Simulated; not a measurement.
# Ba8Sb8Li8, a composed functional: a self-consistent calculation at fixed positions

Program: an electronic-structure code (development build), plane waves with its own PAW datasets. The cell is strained, with displaced atoms. It was generated, and needn't be a real material.

## Input

Lengths are in Å, energies in eV and positions fractional. Keys for the starting density, mixing and convergence are left out.

```yaml
crystal:
  lattice:
    - [9.721959, 0.008606, -0.034309]
    - [-4.853526, 8.38387, -0.023523]
    - [4.829411, -0.038916, 8.892245]
  atoms:
    - { symbol: Ba, position: [0.004869, 0.008226, 0.00509] }
    - { symbol: Ba, position: [0.003597, 0.498492, 0.998602] }
    - { symbol: Ba, position: [0.504185, 0.999737, 0.998223] }
    - { symbol: Ba, position: [0.497716, 0.5055, 0.003551] }
    - { symbol: Ba, position: [0.24945, 0.001512, 0.499929] }
    - { symbol: Ba, position: [0.241258, 0.493452, 0.499879] }
    - { symbol: Ba, position: [0.754309, 0.996261, 0.498933] }
    - { symbol: Ba, position: [0.75166, 0.504652, 0.499441] }
    - { symbol: Sb, position: [0.210114, 0.165179, 0.252154] }
    - { symbol: Sb, position: [0.211031, 0.666208, 0.252482] }
    - { symbol: Sb, position: [0.711365, 0.169999, 0.255635] }
    - { symbol: Sb, position: [0.707846, 0.663884, 0.252997] }
    - { symbol: Sb, position: [0.291564, 0.330755, 0.750904] }
    - { symbol: Sb, position: [0.284823, 0.837041, 0.757106] }
    - { symbol: Sb, position: [0.784489, 0.332182, 0.754606] }
    - { symbol: Sb, position: [0.7937, 0.832625, 0.744302] }
    - { symbol: Li, position: [0.043614, 0.336295, 0.245722] }
    - { symbol: Li, position: [0.0416, 0.829331, 0.247516] }
    - { symbol: Li, position: [0.542688, 0.336967, 0.253468] }
    - { symbol: Li, position: [0.545418, 0.829458, 0.243688] }
    - { symbol: Li, position: [0.457864, 0.163232, 0.752254] }
    - { symbol: Li, position: [0.457145, 0.66393, 0.753033] }
    - { symbol: Li, position: [0.961178, 0.167178, 0.746269] }
    - { symbol: Li, position: [0.9531, 0.668393, 0.750957] }
kpoints:
  mp_grid: { grid: [3, 2, 2], shift: [0.5, 0.0, 0.5] }
magnetization:
  spin_polarized: false
scf:
  occupations: { method: fermi_dirac }
  lower_state_search: "off"
hamiltonian:
  pseudopotentials: { kind: paw }
  xc: { exchange: { slater: 0.6, pbe: 0.4 }, correlation: lyp }
basis:
  ecutwfc: 420
```

## Result

- Free energy: -98918.5195 eV per cell, -4121.6050 eV per atom (its zero depends on the PAW datasets)
- Energy extrapolated to zero smearing: -98918.5158 eV per cell
- Valence electrons: 224
- k-points at the start of the run: 6
- Spin: not polarised

Electrons near each atom are the smooth valence density's integral over a sphere (radii in Å: Ba 1.40, Sb 1.40, Li 1.40). The spheres may overlap, only waves up to 11 Å⁻¹ are summed, and the values aren't ionic charges.

| Atom | Electrons |
|---|---|
| Ba 1 | 7.36 |
| Ba 2 | 7.36 |
| Ba 3 | 7.36 |
| Ba 4 | 7.36 |
| Ba 5 | 7.36 |
| Ba 6 | 7.36 |
| Ba 7 | 7.36 |
| Ba 8 | 7.37 |
| Sb 9 | 13.24 |
| Sb 10 | 13.25 |
| Sb 11 | 13.24 |
| Sb 12 | 13.25 |
| Sb 13 | 13.24 |
| Sb 14 | 13.23 |
| Sb 15 | 13.24 |
| Sb 16 | 13.25 |
| Li 17 | 2.70 |
| Li 18 | 2.69 |
| Li 19 | 2.70 |
| Li 20 | 2.68 |
| Li 21 | 2.72 |
| Li 22 | 2.67 |
| Li 23 | 2.68 |
| Li 24 | 2.69 |

Long-wave Fourier components of the smooth valence density, as the integral over the cell of the density times exp(-iG·r), in electrons:

| h k l | d, Å | Re | Im |
|---|---|---|---|
| 0 0 1 | 8.909 | -0.36 | -0.39 |
| 0 1 0 | 8.388 | -0.06 | -0.58 |
| 1 0 0 | 7.644 | 0.78 | -0.34 |
| 1 -1 0 | 7.605 | 1.21 | -1.02 |
| 1 -1 1 | 7.598 | -0.07 | 0.72 |
| 1 0 1 | 7.579 | -0.86 | -1.31 |
| 0 1 -1 | 6.137 | -0.42 | -1.14 |
| 0 1 1 | 6.078 | -0.06 | 0.85 |
| 1 0 -1 | 4.878 | -0.84 | -1.47 |
| 2 -1 1 | 4.861 | 0.01 | -1.29 |
| 1 -1 -1 | 4.853 | -2.97 | 0.43 |
| 1 -1 2 | 4.848 | 0.79 | -1.12 |
| 1 0 2 | 4.828 | 1.25 | -1.18 |
| 1 1 0 | 4.695 | 0.17 | -0.52 |

This state isn't known to be the ground state.
